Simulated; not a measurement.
# Si2Y2, r2SCAN: a self-consistent calculation at fixed positions

Program: an electronic-structure code (development build), plane waves with its own PAW datasets. The cell is a known structure type with other elements put in, at an estimated volume. It was generated, and needn't be a real material.

## Input

Lengths are in Å, energies in eV and positions fractional. Keys for the starting density, mixing and convergence are left out.

```yaml
crystal:
  lattice:
    - [4.218216, 0.0, 0.0]
    - [2.109108, -5.205148, 0.0]
    - [0.0, 0.0, -3.799914]
  atoms:
    - { symbol: Si, position: [0.413, 0.174, 0.75] }
    - { symbol: Si, position: [0.587, 0.826, 0.25] }
    - { symbol: "Y", position: [0.142, 0.716, 0.75] }
    - { symbol: "Y", position: [0.858, 0.284, 0.25] }
kpoints:
  mp_grid: { grid: [5, 4, 5], shift: [0.5, 0.0, 0.5] }
magnetization:
  spin_polarized: false
scf:
  occupations: { method: fermi_dirac }
  lower_state_search: "off"
hamiltonian:
  pseudopotentials: { kind: paw }
  xc: r2scan
basis:
  ecutwfc: 500
```

## Result

- Free energy: -9001.0233 eV per cell, -2250.2558 eV per atom (its zero depends on the PAW datasets)
- Energy extrapolated to zero smearing: -9000.9849 eV per cell
- Valence electrons: 30
- k-points at the start of the run: 33
- Spin: not polarised

Electrons near each atom are the smooth valence density's integral over a sphere (radii in Å: Si 1.40, Y 1.40). The spheres may overlap, only waves up to 11 Å⁻¹ are summed, and the values aren't ionic charges.

| Atom | Electrons |
|---|---|
| Si 1 | 3.45 |
| Si 2 | 3.45 |
| Y 3 | 8.97 |
| Y 4 | 8.97 |

Long-wave Fourier components of the smooth valence density, as its integral over the cell times exp(-iG·r), in electrons:

| h k l | d, Å | Re | Im |
|---|---|---|---|
| 0 1 0 | 5.205 | -1.09 | 0.00 |
| 1 0 0 | 3.909 | 5.27 | 0.00 |
| 1 1 0 | 3.909 | 5.27 | 0.00 |
| 0 1 1 | 3.069 | -8.35 | 0.00 |
| 0 1 -1 | 3.069 | 8.35 | 0.00 |
| 1 0 1 | 2.725 | 8.03 | 0.00 |
| 1 0 -1 | 2.725 | -8.03 | 0.00 |
| 1 1 1 | 2.725 | -8.03 | 0.00 |
| 1 1 -1 | 2.725 | 8.03 | 0.00 |
| 1 2 0 | 2.680 | -7.93 | 0.00 |
| 1 -1 0 | 2.680 | -7.93 | 0.00 |
| 0 2 0 | 2.603 | -8.85 | 0.00 |
| 1 2 1 | 2.190 | -3.34 | 0.00 |
| 1 2 -1 | 2.190 | 3.34 | 0.00 |

This state isn't known to be the ground state.
